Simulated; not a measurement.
# SeH2, PBE: a self-consistent calculation at fixed positions

Program: an electronic-structure code (development build), plane waves with its own PAW datasets. The cell is strained, with displaced atoms. It was generated, and needn't be a real material.

## Input

Lengths are in Å, energies in eV and positions fractional. Keys for the starting density, mixing and convergence are left out.

```yaml
crystal:
  lattice:
    - [0.00843, 3.083704, 3.08724]
    - [3.075219, 0.00759, 3.088081]
    - [3.071059, 3.080384, 0.01175]
  atoms:
    - { symbol: Se, position: [0.006255, 0.026649, 0.979481] }
    - { symbol: H, position: [0.26395, 0.210573, 0.284476] }
    - { symbol: H, position: [0.782441, 0.68481, 0.753985] }
kpoints:
  mp_grid: { grid: [5, 5, 5], shift: [0.0, 0.0, 0.0] }
magnetization:
  spin_polarized: false
scf:
  occupations: { method: fermi_dirac }
  lower_state_search: "off"
hamiltonian:
  pseudopotentials: { kind: paw }
  xc: pbe
basis:
  ecutwfc: 420
```

## Result

- Free energy: -5496.7891 eV per cell, -1832.2630 eV per atom (its zero depends on the PAW datasets)
- Energy extrapolated to zero smearing: -5496.7692 eV per cell
- Valence electrons: 18
- k-points at the start of the run: 63
- Spin: not polarised

Electrons near each atom are the smooth valence density's integral over a sphere (radii in Å: Se 1.40, H 0.66). The spheres may overlap, only waves up to 11 Å⁻¹ are summed, and the values aren't ionic charges.

| Atom | Electrons |
|---|---|
| Se 1 | 14.49 |
| H 2 | 0.40 |
| H 3 | 0.41 |

Long-wave Fourier components of the smooth valence density, as the integral over the cell of the density times exp(-iG·r), in electrons:

| h k l | d, Å | Re | Im |
|---|---|---|---|
| 1 1 1 | 3.563 | 12.0 | -0.92 |
| 0 1 0 | 3.551 | 11.6 | -2.05 |
| 1 0 0 | 3.550 | 11.9 | -0.47 |
| 0 0 1 | 3.545 | 11.6 | 1.56 |
| 1 1 0 | 3.082 | 9.60 | -2.52 |
| 1 0 1 | 3.078 | 9.81 | 1.35 |
| 0 1 1 | 3.069 | 9.83 | -0.69 |
| 2 1 1 | 2.182 | 9.02 | -1.04 |
| 1 2 1 | 2.179 | 8.80 | -1.72 |
| 1 1 2 | 2.175 | 9.04 | 0.37 |
| 0 1 -1 | 2.174 | 8.67 | -2.08 |
| 1 -1 0 | 2.172 | 8.93 | 0.69 |
| 1 0 -1 | 2.170 | 8.93 | -1.39 |
| 2 2 1 | 1.862 | 6.83 | -2.05 |

This state isn't known to be the ground state.
